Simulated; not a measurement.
# SmP, LDA +U with spin-orbit coupling: a self-consistent calculation at fixed positions

Program: an electronic-structure code (development build), plane waves with its own PAW datasets. The cell is a known structure type with other elements put in, at an estimated volume. It was generated, and needn't be a real material.

## Input

Lengths are in Å, energies in eV and positions fractional. Keys for the starting density, mixing and convergence are left out.

```yaml
crystal:
  lattice:
    - [0.0, 2.8662522, 2.8662522]
    - [2.8662522, 0.0, 2.8662522]
    - [2.8662522, 2.8662522, 0.0]
  atoms:
    - { symbol: Sm, position: [0.0, 0.0, 0.0] }
    - { symbol: P, position: [0.5, 0.5, 0.5] }
kpoints:
  mp_grid: { grid: [5, 5, 5], shift: [0.0, 0.0, 0.0] }
magnetization:
  noncollinear: true
  spin_orbit: true
scf:
  occupations: { method: gaussian, width: 0.011 }
hamiltonian:
  pseudopotentials: { kind: paw_fr }
  xc: lda
  hubbard:
    projectors: all-electron-ortho-atomic
    sites: [{ species: Sm, l: f, u: 7.13, j: 0.42 }]
basis:
  ecutwfc: 420
```

## Result

- Free energy: -8781.6503 eV per cell, -4390.8252 eV per atom (its zero depends on the PAW datasets)
- Energy extrapolated to zero smearing: -8781.6503 eV per cell
- Valence electrons: 21
- k-points at the start of the run: 63 (the crystal's symmetry wasn't imposed)
- Spin: spinor wavefunctions, with every site's spin moment under 0.01 μB

Electrons near each atom are the smooth valence density's integral over a sphere (radii in Å: Sm 1.40, P 1.39). The spheres may overlap, only waves up to 11 Å⁻¹ are summed, and the values aren't ionic charges.

| Atom | Electrons |
|---|---|
| Sm 1 | 13.86 |
| P 2 | 4.50 |

Eigenvalues of the Hubbard occupation matrices (spin and orbital together):

- Sm 1 4f: 0.00 0.00 0.00 0.00 0.00 0.00 0.00 0.00 0.90 0.90 0.94 0.94 0.98 0.98

Long-wave Fourier components of the smooth valence density, as its integral over the cell times exp(-iG·r), in electrons:

| h k l | d, Å | Re | Im |
|---|---|---|---|
| 0 0 1 | 3.310 | 7.37 | 0.00 |
| 0 1 0 | 3.310 | 7.37 | 0.00 |
| 1 0 0 | 3.310 | 7.37 | 0.00 |
| 1 1 1 | 3.310 | 7.37 | 0.00 |
| 0 1 1 | 2.866 | 10.0 | 0.00 |
| 1 0 1 | 2.866 | 10.0 | 0.00 |
| 1 1 0 | 2.866 | 10.0 | 0.00 |
| 0 1 -1 | 2.027 | 5.64 | 0.00 |
| 1 0 -1 | 2.027 | 5.65 | 0.00 |
| 1 1 2 | 2.027 | 5.64 | 0.00 |
| 1 -1 0 | 2.027 | 5.64 | 0.00 |
| 1 2 1 | 2.027 | 5.65 | 0.00 |
| 2 1 1 | 2.027 | 5.64 | 0.00 |
| 0 1 2 | 1.728 | 3.92 | 0.00 |

This state isn't known to be the ground state. An open f shell has many self-consistent states, and a run often ends in a higher one.
